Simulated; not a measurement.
# SF3, a composed functional: a self-consistent calculation at fixed positions

Program: an electronic-structure code (development build), plane waves with its own PAW datasets. The system is an isolated atom, molecule or cluster in a periodic box.

## Input

Lengths are in Å, energies in eV and positions fractional. Keys for the starting density, mixing and convergence are left out.

```yaml
crystal:
  lattice:
    - [9.944777, 0.0, 0.0]
    - [0.0, 10.786311, 0.0]
    - [0.0, 0.0, 10.767387]
  atoms:
    - { symbol: S, position: [0.456264601, 0.524828981, 0.474361693] }
    - { symbol: F, position: [0.570879547, 0.60435896, 0.396336375] }
    - { symbol: F, position: [0.429120453, 0.602246302, 0.603663625] }
    - { symbol: F, position: [0.528234784, 0.39564104, 0.514445413] }
kpoints:
  mp_grid: { grid: [1, 1, 1], shift: [0, 0, 0] }
magnetization:
  spin_polarized: false
scf:
  occupations: { method: fermi_dirac }
hamiltonian:
  pseudopotentials: { kind: paw }
  xc: { preset: r2scan0, exx: 0.104 }
basis:
  ecutwfc: 500
```

## Result

- Free energy: -3328.2245 eV per cell, -832.0561 eV per atom (its zero depends on the PAW datasets)
- Valence electrons: 27
- k-points at the start of the run: 1
- Spin: not polarised

Electrons near each atom are the smooth valence density's integral over a sphere (radii in Å: S 1.32, F 0.96). The spheres may overlap, only waves up to 11 Å⁻¹ are summed, and the values aren't ionic charges.

| Atom | Electrons |
|---|---|
| S 1 | 6.75 |
| F 2 | 6.76 |
| F 3 | 6.76 |
| F 4 | 6.76 |

Long-wave Fourier components of the smooth valence density, as its integral over the cell times exp(-iG·r), in electrons:

| h k l | d, Å | Re | Im |
|---|---|---|---|
| 0 1 0 | 10.786 | -21.8 | 5.03 |
| 0 0 1 | 10.767 | -23.1 | -0.22 |
| 1 0 0 | 9.945 | -24.3 | -0.16 |
| 0 1 1 | 7.620 | 19.3 | -2.92 |
| 0 1 -1 | 7.620 | 18.2 | -3.44 |
| 1 1 0 | 7.311 | 20.4 | -3.73 |
| 1 -1 0 | 7.311 | 18.7 | 4.45 |
| 1 0 1 | 7.306 | 24.1 | 0.22 |
| 1 0 -1 | 7.306 | 17.7 | -0.05 |
| 1 1 1 | 6.049 | -20.7 | 4.17 |
| 1 1 -1 | 6.049 | -14.8 | 0.21 |
| 1 -1 1 | 6.049 | -18.0 | -5.10 |
| 1 -1 -1 | 6.049 | -14.1 | -0.41 |
| 0 2 0 | 5.393 | 9.19 | -7.61 |

This state isn't known to be the ground state.
